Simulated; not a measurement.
# YS4SrLi2, PBE: a self-consistent calculation at fixed positions

Program: an electronic-structure code (development build), plane waves with its own PAW datasets. The cell is a known structure type with other elements put in, at an estimated volume. It was generated, and needn't be a real material.

## Input

Lengths are in Å, energies in eV and positions fractional. Keys for the starting density, mixing and convergence are left out.

```yaml
crystal:
  lattice:
    - [-3.355956, 3.355956, 3.976156]
    - [3.355956, -3.355956, 3.976156]
    - [3.355956, 3.355956, -3.976156]
  atoms:
    - { symbol: "Y", position: [0.5, 0.5, 0.0] }
    - { symbol: S, position: [0.14205, 0.53335, 0.0] }
    - { symbol: S, position: [0.46665, 0.46665, 0.6087] }
    - { symbol: S, position: [0.53335, 0.14205, 0.0] }
    - { symbol: S, position: [0.85795, 0.85795, 0.3913] }
    - { symbol: Sr, position: [0.0, 0.0, 0.0] }
    - { symbol: Li, position: [0.75, 0.25, 0.5] }
    - { symbol: Li, position: [0.25, 0.75, 0.5] }
kpoints:
  mp_grid: { grid: [4, 4, 4], shift: [0.5, 0.5, 0.5] }
magnetization:
  spin_polarized: false
scf:
  occupations: { method: cold, width: 0.0116 }
  lower_state_search: "off"
hamiltonian:
  pseudopotentials: { kind: paw }
  xc: pbe
basis:
  ecutwfc: 420
```

## Result

- Free energy: -11419.2413 eV per cell, -1427.4052 eV per atom (its zero depends on the PAW datasets)
- Energy extrapolated to zero smearing: -11419.2415 eV per cell
- Valence electrons: 51
- k-points at the start of the run: 11
- Spin: not polarised

Electrons near each atom are the smooth valence density's integral over a sphere (radii in Å: Y 1.40, S 1.32, Sr 1.40, Li 1.40). The spheres may overlap, only waves up to 11 Å⁻¹ are summed, and the values aren't ionic charges.

| Atom | Electrons |
|---|---|
| Y 1 | 9.82 |
| S 2 | 5.47 |
| S 3 | 5.47 |
| S 4 | 5.47 |
| S 5 | 5.47 |
| Sr 6 | 7.95 |
| Li 7 | 2.68 |
| Li 8 | 2.68 |

Long-wave Fourier components of the smooth valence density, as its integral over the cell times exp(-iG·r), in electrons:

| h k l | d, Å | Re | Im |
|---|---|---|---|
| 0 1 0 | 5.129 | -4.32 | 0.00 |
| 0 1 -1 | 5.129 | -4.32 | 0.00 |
| 1 0 0 | 5.129 | -4.32 | 0.00 |
| 1 0 -1 | 5.129 | -4.32 | 0.00 |
| 1 -1 0 | 4.746 | 12.2 | 0.00 |
| 0 0 1 | 4.746 | 12.2 | 0.00 |
| 1 1 -1 | 3.976 | 1.69 | 0.00 |
| 1 -1 -1 | 3.356 | 5.15 | 0.00 |
| 1 -1 1 | 3.356 | 5.15 | 0.00 |
| 0 2 -1 | 3.048 | 13.3 | -8.82 |
| 1 1 0 | 3.048 | 13.3 | 8.82 |
| 1 1 -2 | 3.048 | 13.3 | 8.82 |
| 2 0 -1 | 3.048 | 13.3 | -8.82 |
| 0 1 1 | 2.808 | 0.63 | -4.84 |

This state isn't known to be the ground state.
